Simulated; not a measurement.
# VO3La, PBE: a self-consistent calculation at fixed positions

Program: an electronic-structure code (development build), plane waves with its own PAW datasets. The cell is a known structure type with other elements put in, at an estimated volume. It was generated, and needn't be a real material.

## Input

Lengths are in Å, energies in eV and positions fractional. Keys for the starting density, mixing and convergence are left out.

```yaml
crystal:
  lattice:
    - [4.11019098, 0.0, 0.0]
    - [0.0, 4.11019098, 0.0]
    - [0.0, 0.0, 4.11019098]
  atoms:
    - { symbol: V, position: [0.0, 0.0, 0.0], spin: 2.0 }
    - { symbol: O, position: [0.5, 0.0, 0.0] }
    - { symbol: O, position: [0.0, 0.5, 0.0] }
    - { symbol: O, position: [0.0, 0.0, 0.5] }
    - { symbol: La, position: [0.5, 0.5, 0.5] }
kpoints:
  mp_grid: { grid: [5, 5, 5], shift: [0.0, 0.0, 0.0] }
magnetization:
  spin_polarized: true
scf:
  occupations: { method: fermi_dirac, width: 0.0351 }
hamiltonian:
  pseudopotentials: { kind: paw }
  xc: pbe
basis:
  ecutwfc: 420
```

## Result

- Free energy: -10870.9991 eV per cell, -2174.1998 eV per atom (its zero depends on the PAW datasets)
- Energy extrapolated to zero smearing: -10870.9885 eV per cell
- Valence electrons: 42
- k-points at the start of the run: 10
- Spin: collinear
- Total spin moment of the cell: about 2.0 μB

Electrons near each atom are the smooth valence density's integral over a sphere (radii in Å: V 1.40, O 0.95, La 1.40). The spheres may overlap, only waves up to 11 Å⁻¹ are summed, and the values aren't ionic charges. The spin moments are the program's own, from other spheres that don't overlap.

| Atom | Electrons | Spin moment, μB |
|---|---|---|
| V 1 | 12.56 | 1.45 |
| O 2 | 5.63 | 0.00 |
| O 3 | 5.63 | 0.00 |
| O 4 | 5.63 | 0.00 |
| La 5 | 8.00 | 0.08 |

Long-wave Fourier components of the smooth valence density, as the integral over the cell of the density times exp(-iG·r), in electrons:

| h k l | d, Å | Re | Im |
|---|---|---|---|
| 0 0 1 | 4.110 | 9.11 | 0.00 |
| 0 1 0 | 4.110 | 9.11 | 0.00 |
| 1 0 0 | 4.110 | 9.11 | 0.00 |
| 0 1 1 | 2.906 | 7.42 | 0.00 |
| 0 1 -1 | 2.906 | 7.42 | 0.00 |
| 1 0 1 | 2.906 | 7.42 | 0.00 |
| 1 0 -1 | 2.906 | 7.42 | 0.00 |
| 1 1 0 | 2.906 | 7.42 | 0.00 |
| 1 -1 0 | 2.906 | 7.42 | 0.00 |
| 1 1 1 | 2.373 | -6.78 | 0.00 |
| 1 1 -1 | 2.373 | -6.78 | 0.00 |
| 1 -1 1 | 2.373 | -6.78 | 0.00 |
| 1 -1 -1 | 2.373 | -6.78 | 0.00 |
| 0 0 2 | 2.055 | 16.8 | 0.00 |

This state isn't known to be the ground state.
